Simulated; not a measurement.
# Na6O5Pb, r2SCAN: a self-consistent calculation at fixed positions

Program: an electronic-structure code (development build), plane waves with its own PAW datasets. The cell matches entry 1528145 of the Crystallography Open Database, at 0.990 times its volume per atom.

## Input

Lengths are in Å, energies in eV and positions fractional. Keys for the starting density, mixing and convergence are left out.

```yaml
crystal:
  lattice:
    - [0.0, 0.0, 5.527242]
    - [3.841159, -3.841159, 2.763621]
    - [3.841159, 3.841159, -2.763621]
  atoms:
    - { symbol: Na, position: [0.283, 0.0, 0.586] }
    - { symbol: Na, position: [0.283, 0.414, 0.0] }
    - { symbol: Na, position: [0.697, 0.0, 0.414] }
    - { symbol: Na, position: [0.697, 0.586, 0.0] }
    - { symbol: O, position: [0.0, 0.272, 0.272] }
    - { symbol: O, position: [0.272, 0.728, 0.272] }
    - { symbol: O, position: [0.0, 0.728, 0.728] }
    - { symbol: O, position: [0.728, 0.272, 0.728] }
    - { symbol: O, position: [0.45, 0.0, 0.0] }
    - { symbol: Na, position: [0.75, 0.5, 0.5] }
    - { symbol: Na, position: [0.25, 0.5, 0.5] }
    - { symbol: Pb, position: [0.06, 0.0, 0.0] }
kpoints:
  mp_grid: { grid: [4, 4, 4], shift: [0.0, 0.0, 0.0] }
magnetization:
  spin_polarized: false
scf:
  occupations: { method: fermi_dirac }
  lower_state_search: "off"
hamiltonian:
  pseudopotentials: { kind: paw }
  xc: r2scan
basis:
  ecutwfc: 500
```

## Result

- Free energy: -23698.8324 eV per cell, -1974.9027 eV per atom (its zero depends on the PAW datasets)
- Energy extrapolated to zero smearing: -23698.8324 eV per cell
- Valence electrons: 98
- k-points at the start of the run: 13
- Spin: not polarised

Electrons near each atom are the smooth valence density's integral over a sphere (radii in Å: Na 1.40, O 0.95, Pb 1.40). The spheres may overlap, only waves up to 11 Å⁻¹ are summed, and the values aren't ionic charges.

| Atom | Electrons |
|---|---|
| Na 1 | 8.49 |
| Na 2 | 8.49 |
| Na 3 | 8.49 |
| Na 4 | 8.49 |
| O 5 | 5.68 |
| O 6 | 5.68 |
| O 7 | 5.68 |
| O 8 | 5.68 |
| O 9 | 5.66 |
| Na 10 | 8.64 |
| Na 11 | 8.64 |
| Pb 12 | 12.28 |

Long-wave Fourier components of the smooth valence density, as the integral over the cell of the density times exp(-iG·r), in electrons:

| h k l | d, Å | Re | Im |
|---|---|---|---|
| 1 0 0 | 4.487 | 5.53 | -5.92 |
| 1 0 -1 | 4.487 | 5.53 | -5.92 |
| 1 1 0 | 4.487 | 5.53 | -5.92 |
| 1 1 -1 | 4.487 | 5.53 | -5.92 |
| 0 1 1 | 3.841 | 4.41 | 0.00 |
| 0 1 -1 | 3.841 | 4.41 | 0.00 |
| 1 0 1 | 2.918 | -1.62 | -3.69 |
| 1 0 -2 | 2.918 | -1.62 | -3.69 |
| 1 1 1 | 2.918 | -1.62 | -3.69 |
| 1 1 -2 | 2.918 | -1.62 | -3.69 |
| 1 2 0 | 2.918 | -1.62 | -3.69 |
| 1 2 -1 | 2.918 | -1.62 | -3.69 |
| 1 -1 0 | 2.918 | -1.62 | -3.69 |
| 1 -1 -1 | 2.918 | -1.62 | -3.69 |

This state isn't known to be the ground state.
